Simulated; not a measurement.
# Se2MoIr, r2SCAN with spin-orbit coupling: a self-consistent calculation at fixed positions

Program: an electronic-structure code (development build), plane waves with its own PAW datasets. The cell is a known structure type with other elements put in, then strained and with its atoms displaced. It was generated, and needn't be a real material.

## Input

Lengths are in Å, energies in eV and positions fractional. Keys for the starting density, mixing and convergence are left out.

```yaml
crystal:
  lattice:
    - [3.671498, 0.006885, 0.002737]
    - [-1.829787, 3.177592, -0.027864]
    - [-1.828954, 1.003165, 6.266463]
  atoms:
    - { symbol: Se, position: [0.250042, 0.772686, 0.805591] }
    - { symbol: Mo, position: [0.961035, 0.984478, 0.001068], spin: 2, spin_axis: [1.0, 0.00188, 0.00075] }
    - { symbol: Ir, position: [0.105208, 0.882171, 0.432453], spin: 1, spin_axis: [1.0, 0.00188, 0.00075] }
    - { symbol: Se, position: [0.643398, 0.23145, 0.198649] }
kpoints:
  mp_grid: { grid: [6, 6, 3], shift: [0.5, 0.5, 0.5] }
magnetization:
  noncollinear: true
  spin_orbit: true
scf:
  occupations: { method: fermi_dirac }
hamiltonian:
  pseudopotentials: { kind: paw_fr }
  xc: r2scan
basis:
  ecutwfc: 500
```

## Result

- Free energy: -27833.4702 eV per cell, -6958.3676 eV per atom (its zero depends on the PAW datasets)
- Energy extrapolated to zero smearing: -27833.4272 eV per cell
- Valence electrons: 63
- k-points at the start of the run: 108
- Spin: spinor wavefunctions
- Total spin moment of the cell: about (0.9, 0.0, 0.0) μB

Electrons near each atom are the smooth valence density's integral over a sphere (radii in Å: Se 1.40, Mo 1.40, Ir 1.40). The spheres may overlap, only waves up to 11 Å⁻¹ are summed, and the values aren't ionic charges. The spin moments are the program's own, under a smooth weight round each atom that overlaps its neighbours', so an atom can show some of a neighbour's spin and they needn't add up to the total.

| Atom | Electrons | Spin moment (x, y, z), μB |
|---|---|---|
| Se 1 | 15.65 | 0.03, 0.00, 0.00 |
| Mo 2 | 13.16 | 0.86, 0.00, 0.00 |
| Ir 3 | 15.99 | -0.17, 0.00, 0.00 |
| Se 4 | 15.64 | 0.02, 0.00, 0.00 |

Long-wave Fourier components of the smooth valence density, as its integral over the cell times exp(-iG·r), in electrons:

| h k l | d, Å | Re | Im |
|---|---|---|---|
| 0 0 1 | 6.276 | 7.90 | -6.31 |
| 0 1 0 | 3.145 | 18.7 | 7.79 |
| 0 0 2 | 3.138 | -2.46 | 8.16 |
| 1 0 0 | 3.137 | 9.13 | -6.91 |
| 1 -1 -1 | 3.126 | 7.87 | 10.2 |
| 1 0 -1 | 3.024 | -17.6 | 3.40 |
| 1 -1 0 | 3.017 | -10.6 | -16.0 |
| 0 1 1 | 2.998 | -15.6 | -7.89 |
| 0 1 -1 | 2.656 | 18.0 | -1.92 |
| 1 0 1 | 2.629 | 12.8 | 8.44 |
| 1 -1 -2 | 2.620 | 17.6 | 0.85 |
| 1 0 -2 | 2.440 | 0.42 | -8.46 |
| 1 -1 1 | 2.439 | -7.55 | 4.04 |
| 0 1 2 | 2.410 | -7.59 | 8.65 |

This state isn't known to be the ground state.
